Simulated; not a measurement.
# Cm2Cl6, LDA: a self-consistent calculation at fixed positions

Program: an electronic-structure code (development build), plane waves with its own PAW datasets. The cell matches entry 4031518 of the Crystallography Open Database, at 0.994 times its volume per atom.

## Input

Lengths are in Å, energies in eV and positions fractional. Keys for the starting density, mixing and convergence are left out.

```yaml
crystal:
  lattice:
    - [3.679853, 6.373692, 0.0]
    - [-3.679853, 6.373692, 0.0]
    - [0.0, 0.0, 4.176718]
  atoms:
    - { symbol: Cm, position: [0.3333, 0.3334, 0.25] }
    - { symbol: Cm, position: [0.6666, 0.6667, 0.75] }
    - { symbol: Cl, position: [0.3882, 0.9136, 0.25] }
    - { symbol: Cl, position: [0.0864, 0.3018, 0.75] }
    - { symbol: Cl, position: [0.6982, 0.3882, 0.25] }
    - { symbol: Cl, position: [0.6118, 0.0864, 0.75] }
    - { symbol: Cl, position: [0.9136, 0.6982, 0.25] }
    - { symbol: Cl, position: [0.3018, 0.6118, 0.75] }
kpoints:
  mp_grid: { grid: [3, 3, 4], shift: [0.0, 0.0, 0.5] }
magnetization:
  spin_polarized: false
scf:
  occupations: { method: fermi_dirac }
  lower_state_search: "off"
hamiltonian:
  pseudopotentials: { kind: paw }
  xc: lda
total_charge: -2
basis:
  ecutwfc: 420
```

## Result

- Free energy: -37819.5979 eV per cell, -4727.4497 eV per atom (its zero depends on the PAW datasets)
- Energy extrapolated to zero smearing: -37818.7868 eV per cell
- Valence electrons: 80
- k-points at the start of the run: 10
- Spin: not polarised

Electrons near each atom are the smooth valence density's integral over a sphere (radii in Å: Cm 1.40, Cl 1.28). The spheres may overlap, only waves up to 11 Å⁻¹ are summed, and the values aren't ionic charges.

| Atom | Electrons |
|---|---|
| Cm 1 | 15.67 |
| Cm 2 | 15.67 |
| Cl 3 | 6.30 |
| Cl 4 | 6.30 |
| Cl 5 | 6.30 |
| Cl 6 | 6.30 |
| Cl 7 | 6.30 |
| Cl 8 | 6.30 |

Long-wave Fourier components of the smooth valence density, as its integral over the cell times exp(-iG·r), in electrons:

| h k l | d, Å | Re | Im |
|---|---|---|---|
| 0 1 0 | 6.374 | -18.0 | 0.00 |
| 1 0 0 | 6.374 | -18.0 | 0.00 |
| 1 1 0 | 6.374 | -18.0 | 0.00 |
| 1 -1 0 | 3.680 | 13.1 | 0.01 |
| 1 2 0 | 3.680 | 13.1 | -0.01 |
| 2 1 0 | 3.680 | 13.1 | 0.01 |
| 0 1 1 | 3.493 | -12.4 | 0.01 |
| 0 1 -1 | 3.493 | 12.4 | -0.01 |
| 1 0 1 | 3.493 | -12.4 | -0.01 |
| 1 0 -1 | 3.493 | 12.4 | 0.01 |
| 1 1 1 | 3.493 | 12.4 | 0.00 |
| 1 1 -1 | 3.493 | -12.4 | 0.00 |
| 0 2 0 | 3.187 | -11.6 | 0.01 |
| 2 0 0 | 3.187 | -11.6 | -0.01 |

This state isn't known to be the ground state.
